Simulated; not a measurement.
# Yb4In2Ge4, PBE: a self-consistent calculation at fixed positions

Program: an electronic-structure code (development build), plane waves with its own PAW datasets. The cell is strained, with displaced atoms. It was generated, and needn't be a real material.

## Input

Lengths are in Å, energies in eV and positions fractional. Keys for the starting density, mixing and convergence are left out.

```yaml
crystal:
  lattice:
    - [6.88848, 0.006312, 0.091628]
    - [0.006312, 6.853699, -0.029568]
    - [0.054767, -0.017673, 4.203394]
  atoms:
    - { symbol: Yb, position: [0.174407, 0.677363, 0.522218] }
    - { symbol: Yb, position: [0.322702, 0.18878, 0.515154] }
    - { symbol: Yb, position: [0.825648, 0.346415, 0.508133] }
    - { symbol: Yb, position: [0.663168, 0.823372, 0.513695] }
    - { symbol: In, position: [0.995829, 0.008771, 0.020523] }
    - { symbol: In, position: [0.494759, 0.52973, 0.009901] }
    - { symbol: Ge, position: [0.359236, 0.888231, 0.9294] }
    - { symbol: Ge, position: [0.132417, 0.365481, 0.020411] }
    - { symbol: Ge, position: [0.646399, 0.129913, 0.969344] }
    - { symbol: Ge, position: [0.852682, 0.635934, 0.000886] }
kpoints:
  mp_grid: { grid: [3, 3, 4], shift: [0.0, 0.5, 0.5] }
magnetization:
  spin_polarized: false
scf:
  occupations: { method: fermi_dirac }
hamiltonian:
  pseudopotentials: { kind: paw }
  xc: pbe
basis:
  ecutwfc: 420
```

## Result

- Free energy: -83559.4766 eV per cell, -8355.9477 eV per atom (its zero depends on the PAW datasets)
- Energy extrapolated to zero smearing: -83559.2836 eV per cell
- Valence electrons: 178
- k-points at the start of the run: 18
- Spin: not polarised

Electrons near each atom are the smooth valence density's integral over a sphere (radii in Å: Yb 1.40, In 1.40, Ge 1.40). The spheres may overlap, only waves up to 11 Å⁻¹ are summed, and the values aren't ionic charges.

| Atom | Electrons |
|---|---|
| Yb 1 | 22.22 |
| Yb 2 | 22.23 |
| Yb 3 | 22.18 |
| Yb 4 | 22.24 |
| In 5 | 11.72 |
| In 6 | 11.71 |
| Ge 7 | 13.31 |
| Ge 8 | 13.23 |
| Ge 9 | 13.19 |
| Ge 10 | 13.27 |

Long-wave Fourier components of the smooth valence density, as its integral over the cell times exp(-iG·r), in electrons:

| h k l | d, Å | Re | Im |
|---|---|---|---|
| 1 0 0 | 6.887 | -0.54 | 0.05 |
| 0 1 0 | 6.854 | -2.35 | 1.48 |
| 1 1 0 | 4.863 | -20.1 | -4.94 |
| 1 -1 0 | 4.853 | -15.6 | 1.35 |
| 0 0 1 | 4.202 | -13.9 | 10.9 |
| 1 0 1 | 3.630 | 4.51 | -3.57 |
| 0 1 -1 | 3.596 | 7.71 | -5.81 |
| 0 1 1 | 3.569 | 0.26 | 4.13 |
| 1 0 -1 | 3.546 | -0.74 | 7.79 |
| 2 0 0 | 3.443 | -31.5 | -0.87 |
| 0 2 0 | 3.427 | -25.8 | 0.25 |
| 1 -1 1 | 3.216 | 15.7 | -6.61 |
| 1 1 1 | 3.199 | 14.5 | -0.99 |
| 1 1 -1 | 3.160 | 12.0 | 1.09 |

This state isn't known to be the ground state.
